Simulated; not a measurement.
# Li3LaBi2Ca2H2Br2, revPBE: a self-consistent calculation at fixed positions

Program: an electronic-structure code (development build), plane waves with its own PAW datasets. The cell is a stack of two films. It was generated, and needn't be a real material.

## Input

Lengths are in Å, energies in eV and positions fractional. Keys for the starting density, mixing and convergence are left out.

```yaml
crystal:
  lattice:
    - [8.340929, -0.060812, 0.034816]
    - [-0.586888, -4.319425, -0.003176]
    - [0.034379, 0.001184, 8.593071]
  atoms:
    - { symbol: Li, position: [0.358752, 0.962255, 0.370911] }
    - { symbol: Li, position: [0.072971, 0.302924, 0.383355] }
    - { symbol: Li, position: [0.340919, 0.397116, 0.159011] }
    - { symbol: La, position: [0.696427, 0.616467, 0.391498] }
    - { symbol: Bi, position: [0.070862, 0.75985, 0.195609] }
    - { symbol: Bi, position: [0.586339, 0.077467, 0.085834] }
    - { symbol: Ca, position: [0.410846, 0.869328, 0.657927] }
    - { symbol: Ca, position: [0.129209, 0.376504, 0.846054] }
    - { symbol: H, position: [0.264186, 0.298825, 0.636161] }
    - { symbol: H, position: [0.258157, 0.860506, 0.848459] }
    - { symbol: Br, position: [0.937573, 0.83008, 0.677757] }
    - { symbol: Br, position: [0.585562, 0.333665, 0.848805] }
kpoints:
  mp_grid: { grid: [2, 4, 2], shift: [0.5, 0.0, 0.0] }
magnetization:
  spin_polarized: false
scf:
  occupations: { method: fermi_dirac, width: 0.0395 }
  lower_state_search: "off"
hamiltonian:
  pseudopotentials: { kind: paw }
  xc: revpbe
total_charge: 2
basis:
  ecutwfc: 420
```

## Result

- Free energy: -40950.5501 eV per cell, -3412.5458 eV per atom (its zero depends on the PAW datasets)
- Energy extrapolated to zero smearing: -40950.5388 eV per cell
- Valence electrons: 84
- k-points at the start of the run: 8
- Spin: not polarised

Electrons near each atom are the smooth valence density's integral over a sphere (radii in Å: Li 1.40, La 1.40, Bi 1.40, Ca 1.40, H 0.66, Br 1.40). The spheres may overlap, only waves up to 11 Å⁻¹ are summed, and the values aren't ionic charges.

| Atom | Electrons |
|---|---|
| Li 1 | 2.58 |
| Li 2 | 2.54 |
| Li 3 | 2.58 |
| La 4 | 8.03 |
| Bi 5 | 12.81 |
| Bi 6 | 12.92 |
| Ca 7 | 8.41 |
| Ca 8 | 8.31 |
| H 9 | 0.63 |
| H 10 | 0.66 |
| Br 11 | 6.03 |
| Br 12 | 6.24 |

Long-wave Fourier components of the smooth valence density, as its integral over the cell times exp(-iG·r), in electrons:

| h k l | d, Å | Re | Im |
|---|---|---|---|
| 0 0 1 | 8.593 | 7.68 | -4.70 |
| 1 0 0 | 8.273 | -4.15 | -3.38 |
| 1 0 1 | 5.984 | 2.28 | -4.42 |
| 1 0 -1 | 5.936 | -7.59 | 1.82 |
| 0 1 0 | 4.324 | 5.25 | 7.47 |
| 0 0 2 | 4.296 | -13.3 | -6.92 |
| 2 0 0 | 4.136 | 12.7 | -19.8 |
| 1 -1 0 | 4.050 | -11.4 | -9.18 |
| 0 1 -1 | 3.863 | -4.37 | -9.31 |
| 0 1 1 | 3.862 | 9.13 | -12.6 |
| 1 0 2 | 3.825 | -12.9 | 14.1 |
| 1 0 -2 | 3.800 | -9.15 | 4.78 |
| 2 0 1 | 3.739 | -5.22 | -17.2 |
| 2 0 -1 | 3.715 | 17.3 | -15.8 |

This state isn't known to be the ground state.
